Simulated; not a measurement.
# HfCo2Sn, PBEsol +U with spin-orbit coupling: a self-consistent calculation at fixed positions

Program: an electronic-structure code (development build), plane waves with its own PAW datasets. The cell is strained, with displaced atoms. It was generated, and needn't be a real material.

## Input

Lengths are in Å, energies in eV and positions fractional. Keys for the starting density, mixing and convergence are left out.

```yaml
crystal:
  lattice:
    - [-0.028352, 3.106111, 3.182691]
    - [3.032907, -0.076985, 3.231324]
    - [2.939793, 3.06163, 0.016129]
  atoms:
    - { symbol: Hf, position: [0.994917, 0.983491, 0.01874] }
    - { symbol: Co, position: [0.243831, 0.266413, 0.280169], spin: 3, spin_axis: [0.04193, 0.82195, -0.56801] }
    - { symbol: Co, position: [0.735602, 0.750852, 0.752825], spin: 3, spin_axis: [0.04193, 0.82195, -0.56801] }
    - { symbol: Sn, position: [0.472261, 0.528971, 0.515999] }
kpoints:
  mp_grid: { grid: [5, 5, 5], shift: [0.0, 0.5, 0.0] }
magnetization:
  noncollinear: true
  spin_orbit: true
scf:
  occupations: { method: fermi_dirac }
hamiltonian:
  pseudopotentials: { kind: paw_fr }
  xc: pbesol
  hubbard:
    projectors: all-electron-ortho-atomic
    sites: [{ species: Co, l: d, u: 4.21, j: 0.58 }]
basis:
  ecutwfc: 420
```

## Result

- Free energy: -31751.6671 eV per cell, -7937.9168 eV per atom (its zero depends on the PAW datasets)
- Energy extrapolated to zero smearing: -31751.6460 eV per cell
- Valence electrons: 74
- k-points at the start of the run: 125
- Spin: spinor wavefunctions
- Total spin moment of the cell: about (-0.3, -0.6, -2.2) μB

Electrons near each atom are the smooth valence density's integral over a sphere (radii in Å: Hf 1.40, Co 1.39, Sn 1.40). The spheres may overlap, only waves up to 11 Å⁻¹ are summed, and the values aren't ionic charges. The spin moments are the program's own, under a smooth weight round each atom that overlaps its neighbours', so an atom can show some of a neighbour's spin and they needn't add up to the total.

| Atom | Electrons | Spin moment (x, y, z), μB |
|---|---|---|
| Hf 1 | 24.21 | 0.03, 0.04, 0.17 |
| Co 2 | 16.90 | -0.18, -0.32, -1.25 |
| Co 3 | 16.93 | -0.18, -0.31, -1.22 |
| Sn 4 | 12.60 | 0.00, 0.00, 0.01 |

Eigenvalues of the Hubbard occupation matrices (spin and orbital together):

- Co 2 3d: 0.29 0.32 0.88 0.89 0.89 0.91 0.92 0.92 0.97 0.97
- Co 3 3d: 0.29 0.34 0.88 0.89 0.89 0.91 0.91 0.92 0.96 0.97

Long-wave Fourier components of the smooth valence density, as the integral over the cell of the density times exp(-iG·r), in electrons:

| h k l | d, Å | Re | Im |
|---|---|---|---|
| 0 1 0 | 3.670 | 8.72 | 3.85 |
| 1 0 0 | 3.595 | 9.37 | -1.06 |
| 1 1 1 | 3.548 | 14.3 | 0.95 |
| 0 0 1 | 3.522 | 7.45 | -1.07 |
| 1 1 0 | 3.198 | 0.53 | 2.13 |
| 1 0 1 | 3.120 | 0.57 | 0.09 |
| 0 1 1 | 2.998 | 0.46 | 1.44 |
| 0 1 -1 | 2.244 | 40.4 | 3.55 |
| 2 1 1 | 2.223 | 40.0 | 0.48 |
| 1 2 1 | 2.210 | 39.2 | -3.05 |
| 1 -1 0 | 2.206 | 39.5 | 3.55 |
| 1 0 -1 | 2.165 | 38.7 | 6.95 |
| 1 1 2 | 2.120 | 37.4 | -6.26 |
| 1 2 0 | 1.937 | 8.74 | 3.60 |

This state isn't known to be the ground state.
